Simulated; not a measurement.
# Si7Dy4, r2SCAN: a self-consistent calculation at fixed positions

Program: an electronic-structure code (development build), plane waves with its own PAW datasets. The cell is a crystal's, with a point defect. It was generated, and needn't be a real material.

## Input

Lengths are in Å, energies in eV and positions fractional. Keys for the starting density, mixing and convergence are left out.

```yaml
crystal:
  lattice:
    - [5.915518, 3.420088, 0.042338]
    - [-3.783204, 6.562226, -0.064805]
    - [0.0402, -0.017039, 4.055584]
  atoms:
    - { symbol: Si, position: [0.168169, 0.245831, 0.494368] }
    - { symbol: Si, position: [0.177543, 0.754588, 0.510553] }
    - { symbol: Si, position: [0.668595, 0.997189, 0.518266] }
    - { symbol: Si, position: [0.64929, 0.499336, 0.499642] }
    - { symbol: Si, position: [0.341371, 0.005032, 0.516919] }
    - { symbol: Si, position: [0.833, 0.249897, 0.497032] }
    - { symbol: Si, position: [0.83802, 0.751971, 0.47278] }
    - { symbol: Dy, position: [0.012679, 0.994829, 0.001425] }
    - { symbol: Dy, position: [0.00158, 0.500095, 0.007369] }
    - { symbol: Dy, position: [0.499022, 0.247381, 0.002513] }
    - { symbol: Dy, position: [0.504859, 0.75051, 0.009235] }
kpoints:
  mp_grid: { grid: [3, 3, 5], shift: [0.0, 0.0, 0.0] }
magnetization:
  spin_polarized: false
scf:
  occupations: { method: gaussian, width: 0.0445 }
  lower_state_search: standard
hamiltonian:
  pseudopotentials: { kind: paw }
  xc: r2scan
basis:
  ecutwfc: 500
```

## Result

- Free energy: -46933.1320 eV per cell, -4266.6484 eV per atom (its zero depends on the PAW datasets)
- Energy extrapolated to zero smearing: -46933.1072 eV per cell
- Valence electrons: 108
- k-points at the start of the run: 23
- Spin: not polarised

Electrons near each atom are the smooth valence density's integral over a sphere (radii in Å: Si 1.40, Dy 1.40). The spheres may overlap, only waves up to 11 Å⁻¹ are summed, and the values aren't ionic charges.

| Atom | Electrons |
|---|---|
| Si 1 | 3.70 |
| Si 2 | 3.66 |
| Si 3 | 3.96 |
| Si 4 | 3.61 |
| Si 5 | 4.00 |
| Si 6 | 3.85 |
| Si 7 | 3.85 |
| Dy 8 | 17.97 |
| Dy 9 | 17.89 |
| Dy 10 | 17.94 |
| Dy 11 | 17.93 |

Long-wave Fourier components of the smooth valence density, as the integral over the cell of the density times exp(-iG·r), in electrons:

| h k l | d, Å | Re | Im |
|---|---|---|---|
| 0 1 0 | 7.574 | 3.89 | 0.55 |
| 1 0 0 | 6.833 | 1.01 | 1.30 |
| 1 1 0 | 5.077 | -1.99 | -2.81 |
| 1 -1 0 | 5.070 | -0.88 | -3.84 |
| 0 0 1 | 4.055 | 46.2 | -1.87 |
| 0 2 0 | 3.787 | -1.93 | 0.56 |
| 0 1 -1 | 3.601 | -2.03 | -0.40 |
| 0 1 1 | 3.550 | -0.59 | 1.41 |
| 1 0 1 | 3.507 | -0.20 | -2.05 |
| 1 0 -1 | 3.468 | -0.77 | -1.85 |
| 2 0 0 | 3.416 | 49.7 | -4.48 |
| 1 2 0 | 3.314 | 48.6 | 1.08 |
| 1 -2 0 | 3.310 | 48.8 | -1.44 |
| 1 -1 1 | 3.199 | 1.14 | -0.45 |

This state isn't known to be the ground state. Spin polarisation was switched off, and a magnetic state may lie much lower.
